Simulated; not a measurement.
# Cr3S4Ba3, PBE: a self-consistent calculation at fixed positions

Program: an electronic-structure code (development build), plane waves with its own PAW datasets. The system is an isolated atom, molecule or cluster in a periodic box.

## Input

Lengths are in Å, energies in eV and positions fractional. Keys for the starting density, mixing and convergence are left out.

```yaml
crystal:
  lattice:
    - [13.117562, 0.0, 0.0]
    - [0.0, 13.117562, 0.0]
    - [0.0, 0.0, 13.117562]
  atoms:
    - { symbol: Cr, position: [0.5, 0.5, 0.5], spin: 3 }
    - { symbol: S, position: [0.5, 0.685652362, 0.474477276] }
    - { symbol: S, position: [0.5, 0.314347638, 0.474477276] }
    - { symbol: S, position: [0.5, 0.5, 0.687727316] }
    - { symbol: S, position: [0.335017843, 0.5, 0.393009325] }
    - { symbol: Ba, position: [0.335017843, 0.314347638, 0.669554258] }
    - { symbol: Cr, position: [0.335017843, 0.685652362, 0.367486601], spin: 3 }
    - { symbol: Ba, position: [0.664982157, 0.314347638, 0.669554258] }
    - { symbol: Ba, position: [0.335017843, 0.685652362, 0.669554258] }
    - { symbol: Cr, position: [0.335017843, 0.314347638, 0.367486601], spin: 3 }
kpoints:
  mp_grid: { grid: [1, 1, 1], shift: [0.0, 0.0, 0.0] }
magnetization:
  spin_polarized: true
scf:
  occupations: { method: gaussian, width: 0.0179 }
hamiltonian:
  pseudopotentials: { kind: paw }
  xc: pbe
basis:
  ecutwfc: 420
```

## Result

- Free energy: -31588.6000 eV per cell, -3158.8600 eV per atom (its zero depends on the PAW datasets)
- Energy extrapolated to zero smearing: -31588.6000 eV per cell
- Valence electrons: 96
- k-points at the start of the run: 1
- Spin: collinear
- Total spin moment of the cell: about 14.0 μB

Electrons near each atom are the smooth valence density's integral over a sphere (radii in Å: Cr 1.40, S 1.32, Ba 1.40). The spheres may overlap, only waves up to 11 Å⁻¹ are summed, and the values aren't ionic charges. The spin moments are the program's own, from other spheres that don't overlap.

| Atom | Electrons | Spin moment, μB |
|---|---|---|
| Cr 1 | 13.00 | 3.23 |
| S 2 | 5.19 | -0.11 |
| S 3 | 5.24 | -0.06 |
| S 4 | 5.22 | -0.03 |
| S 5 | 5.25 | -0.13 |
| Ba 6 | 7.28 | 0.03 |
| Cr 7 | 12.83 | 3.78 |
| Ba 8 | 7.28 | 0.00 |
| Ba 9 | 7.27 | 0.08 |
| Cr 10 | 12.84 | 3.82 |

Long-wave Fourier components of the smooth valence density, as its integral over the cell times exp(-iG·r), in electrons:

| h k l | d, Å | Re | Im |
|---|---|---|---|
| 0 0 1 | 13.118 | -63.9 | 3.43 |
| 0 1 0 | 13.118 | -51.7 | -8.35 |
| 1 0 0 | 13.118 | -62.4 | -36.2 |
| 0 1 1 | 9.275 | 43.0 | 1.52 |
| 0 1 -1 | 9.275 | 29.4 | 5.88 |
| 1 0 1 | 9.275 | 30.9 | 19.6 |
| 1 0 -1 | 9.275 | 58.0 | 25.9 |
| 1 1 0 | 9.275 | 43.1 | 21.0 |
| 1 -1 0 | 9.275 | 30.3 | 12.8 |
| 1 1 1 | 7.573 | -26.5 | -4.29 |
| 1 1 -1 | 7.573 | -33.7 | -21.1 |
| 1 -1 1 | 7.573 | -13.8 | -11.4 |
| 1 -1 -1 | 7.573 | -34.6 | -6.91 |
| 0 0 2 | 6.559 | 5.97 | 10.9 |

This state isn't known to be the ground state.
